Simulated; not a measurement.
# CuCaO2ScF3, PBE +U: a self-consistent calculation at fixed positions

Program: an electronic-structure code (development build), plane waves with its own PAW datasets. The cell is a stack of two films. It was generated, and needn't be a real material.

## Input

Lengths are in Å, energies in eV and positions fractional. Keys for the starting density, mixing and convergence are left out.

```yaml
crystal:
  lattice:
    - [5.96764, 0.003751, -0.012497]
    - [-0.002471, -3.936375, -0.003742]
    - [-0.013916, 0.00633, 6.633137]
  atoms:
    - { symbol: Cu, position: [0.839711, 0.058574, 0.236985] }
    - { symbol: Ca, position: [0.356967, 0.569406, 0.201685] }
    - { symbol: O, position: [0.110598, 0.053943, 0.118166] }
    - { symbol: O, position: [0.587504, 0.029447, 0.294374] }
    - { symbol: Sc, position: [0.913458, 0.394913, 0.745874] }
    - { symbol: F, position: [0.493768, 0.061737, 0.635227] }
    - { symbol: F, position: [0.52192, 0.661593, 0.87375] }
    - { symbol: F, position: [0.16259, 0.859916, 0.7595] }
kpoints:
  mp_grid: { grid: [3, 5, 3], shift: [0.5, 0.0, 0.5] }
magnetization:
  spin_polarized: true
scf:
  occupations: { method: fermi_dirac }
hamiltonian:
  pseudopotentials: { kind: paw }
  xc: pbe
  hubbard:
    projectors: all-electron-ortho-atomic
    sites: [{ species: Cu, l: d, u: 2.49, j: 0.58 }]
basis:
  ecutwfc: 420
```

## Result

- Free energy: -14135.8806 eV per cell, -1766.9851 eV per atom (its zero depends on the PAW datasets)
- Energy extrapolated to zero smearing: -14135.8334 eV per cell
- Valence electrons: 73
- k-points at the start of the run: 23
- Spin: collinear
- Total spin moment of the cell: about 1.0 μB

Electrons near each atom are the smooth valence density's integral over a sphere (radii in Å: Cu 1.40, Ca 1.40, O 0.95, Sc 1.40, F 0.96). The spheres may overlap, only waves up to 11 Å⁻¹ are summed, and the values aren't ionic charges. The spin moments are the program's own, from other spheres that don't overlap.

| Atom | Electrons | Spin moment, μB |
|---|---|---|
| Cu 1 | 19.99 | 0.25 |
| Ca 2 | 8.35 | 0.00 |
| O 3 | 5.55 | 0.12 |
| O 4 | 5.74 | 0.34 |
| Sc 5 | 8.91 | -0.09 |
| F 6 | 6.51 | 0.25 |
| F 7 | 6.59 | 0.04 |
| F 8 | 6.57 | 0.01 |

Eigenvalues of the Hubbard occupation matrices (spin up; spin down):

- Cu 1 3d: 0.84 0.99 0.99 0.99 1.00; 0.80 0.83 0.96 0.99 1.00

Long-wave Fourier components of the smooth valence density, as its integral over the cell times exp(-iG·r), in electrons:

| h k l | d, Å | Re | Im |
|---|---|---|---|
| 0 0 1 | 6.633 | 7.18 | -9.33 |
| 1 0 0 | 5.968 | 1.37 | 7.26 |
| 1 0 -1 | 4.446 | -6.29 | -1.25 |
| 1 0 1 | 4.427 | 13.3 | -5.83 |
| 0 1 0 | 3.936 | 19.4 | -2.45 |
| 0 1 -1 | 3.388 | 3.25 | 21.0 |
| 0 1 1 | 3.382 | -11.0 | -11.5 |
| 0 0 2 | 3.317 | -36.7 | -7.77 |
| 1 -1 0 | 3.288 | -5.46 | 17.9 |
| 1 1 0 | 3.284 | 16.7 | 0.44 |
| 2 0 0 | 2.984 | 6.65 | 9.52 |
| 1 1 -1 | 2.948 | -9.40 | 6.75 |
| 1 -1 -1 | 2.947 | -12.2 | 17.1 |
| 1 -1 1 | 2.945 | 33.3 | -6.56 |

This state isn't known to be the ground state.
